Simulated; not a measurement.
# EuSi2Al2, PBE: a self-consistent calculation at fixed positions

Program: an electronic-structure code (development build), plane waves with its own PAW datasets. The cell is strained, with displaced atoms. It was generated, and needn't be a real material.

## Input

Lengths are in Å, energies in eV and positions fractional. Keys for the starting density, mixing and convergence are left out.

```yaml
crystal:
  lattice:
    - [2.055099, 3.56934, -0.010909]
    - [-2.045984, 3.564077, -0.016211]
    - [0.009205, -0.027184, 7.123907]
  atoms:
    - { symbol: Eu, position: [0.004466, 0.047942, 0.980476] }
    - { symbol: Si, position: [0.250862, 0.38315, 0.232435] }
    - { symbol: Si, position: [0.608142, 0.775507, 0.737837] }
    - { symbol: Al, position: [0.371073, 0.351482, 0.679203] }
    - { symbol: Al, position: [0.656613, 0.632787, 0.3974] }
kpoints:
  mp_grid: { grid: [5, 5, 3], shift: [0.0, 0.0, 0.5] }
magnetization:
  spin_polarized: false
scf:
  occupations: { method: fermi_dirac }
  lower_state_search: "off"
hamiltonian:
  pseudopotentials: { kind: paw }
  xc: pbe
basis:
  ecutwfc: 420
```

## Result

- Free energy: -11106.6926 eV per cell, -2221.3385 eV per atom (its zero depends on the PAW datasets)
- Energy extrapolated to zero smearing: -11106.2818 eV per cell
- Valence electrons: 31
- k-points at the start of the run: 38
- Spin: not polarised

Electrons near each atom are the smooth valence density's integral over a sphere (radii in Å: Eu 1.40, Si 1.40, Al 1.40). The spheres may overlap, only waves up to 11 Å⁻¹ are summed, and the values aren't ionic charges.

| Atom | Electrons |
|---|---|
| Eu 1 | 14.86 |
| Si 2 | 3.31 |
| Si 3 | 3.74 |
| Al 4 | 2.36 |
| Al 5 | 2.05 |

Long-wave Fourier components of the smooth valence density, as its integral over the cell times exp(-iG·r), in electrons:

| h k l | d, Å | Re | Im |
|---|---|---|---|
| 0 0 1 | 7.124 | 12.3 | 2.53 |
| 1 1 0 | 3.567 | 7.70 | -3.45 |
| 0 0 2 | 3.562 | 7.04 | 2.26 |
| 1 0 0 | 3.559 | 8.62 | -0.88 |
| 0 1 0 | 3.551 | 8.52 | -2.78 |
| 1 1 -1 | 3.199 | 8.33 | -3.91 |
| 0 1 -1 | 3.186 | 11.0 | -5.69 |
| 1 0 -1 | 3.186 | 11.9 | -0.73 |
| 1 0 1 | 3.182 | 9.19 | -0.78 |
| 1 1 1 | 3.179 | 10.9 | -1.78 |
| 0 1 1 | 3.171 | 8.82 | -1.03 |
| 1 1 -2 | 2.530 | 7.38 | -4.73 |
| 0 1 -2 | 2.523 | 7.34 | -4.26 |
| 1 0 -2 | 2.520 | 8.49 | -2.03 |

This state isn't known to be the ground state.
